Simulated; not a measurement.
# Ge3LaCo, LDA with spin-orbit coupling: a self-consistent calculation at fixed positions

Program: an electronic-structure code (development build), plane waves with its own PAW datasets. The cell is strained, with displaced atoms. It was generated, and needn't be a real material.

## Input

Lengths are in Å, energies in eV and positions fractional. Keys for the starting density, mixing and convergence are left out.

```yaml
crystal:
  lattice:
    - [0.055866, 4.28989, 0.006809]
    - [4.361757, 0.055866, 0.018233]
    - [2.188129, 2.165154, -4.910202]
  atoms:
    - { symbol: Ge, position: [0.780302, 0.775398, 0.482721] }
    - { symbol: La, position: [0.341591, 0.320841, 0.332757] }
    - { symbol: Ge, position: [0.601145, 0.09498, 0.809728] }
    - { symbol: Ge, position: [0.097711, 0.602791, 0.783749] }
    - { symbol: Co, position: [0.016683, 0.984486, 0.98658], spin: 3, spin_axis: [0.37757, 0.3736, -0.84727] }
kpoints:
  mp_grid: { grid: [5, 5, 4], shift: [0.5, 0.0, 0.5] }
magnetization:
  noncollinear: true
  spin_orbit: true
scf:
  occupations: { method: fermi_dirac }
hamiltonian:
  pseudopotentials: { kind: paw_fr }
  xc: lda
basis:
  ecutwfc: 420
```

## Result

- Free energy: -23794.8976 eV per cell, -4758.9795 eV per atom (its zero depends on the PAW datasets)
- Energy extrapolated to zero smearing: -23794.8628 eV per cell
- Valence electrons: 70
- k-points at the start of the run: 100
- Spin: spinor wavefunctions, with every site's spin moment under 0.01 μB

Electrons near each atom are the smooth valence density's integral over a sphere (radii in Å: Ge 1.40, La 1.40, Co 1.39). The spheres may overlap, only waves up to 11 Å⁻¹ are summed, and the values aren't ionic charges.

| Atom | Electrons |
|---|---|
| Ge 1 | 13.15 |
| La 2 | 8.29 |
| Ge 3 | 13.15 |
| Ge 4 | 13.16 |
| Co 5 | 17.01 |

Long-wave Fourier components of the smooth valence density, as the integral over the cell of the density times exp(-iG·r), in electrons:

| h k l | d, Å | Re | Im |
|---|---|---|---|
| 0 0 1 | 4.923 | 6.45 | 16.5 |
| 0 1 0 | 3.999 | 13.8 | 7.43 |
| 0 1 1 | 3.975 | 10.9 | -4.62 |
| 1 0 0 | 3.936 | 13.2 | 4.62 |
| 1 0 1 | 3.928 | 9.45 | -4.48 |
| 1 1 1 | 3.098 | 6.93 | -1.85 |
| 1 -1 0 | 3.019 | 6.67 | -3.32 |
| 0 1 -1 | 2.633 | 14.2 | -8.86 |
| 1 1 0 | 2.631 | -4.00 | 22.5 |
| 1 1 2 | 2.612 | -3.31 | -16.5 |
| 0 1 2 | 2.612 | 16.0 | 13.1 |
| 1 0 -1 | 2.610 | 10.6 | -10.5 |
| 1 0 2 | 2.603 | 11.5 | 8.43 |
| 1 -1 1 | 2.578 | -4.21 | -21.1 |

This state isn't known to be the ground state.
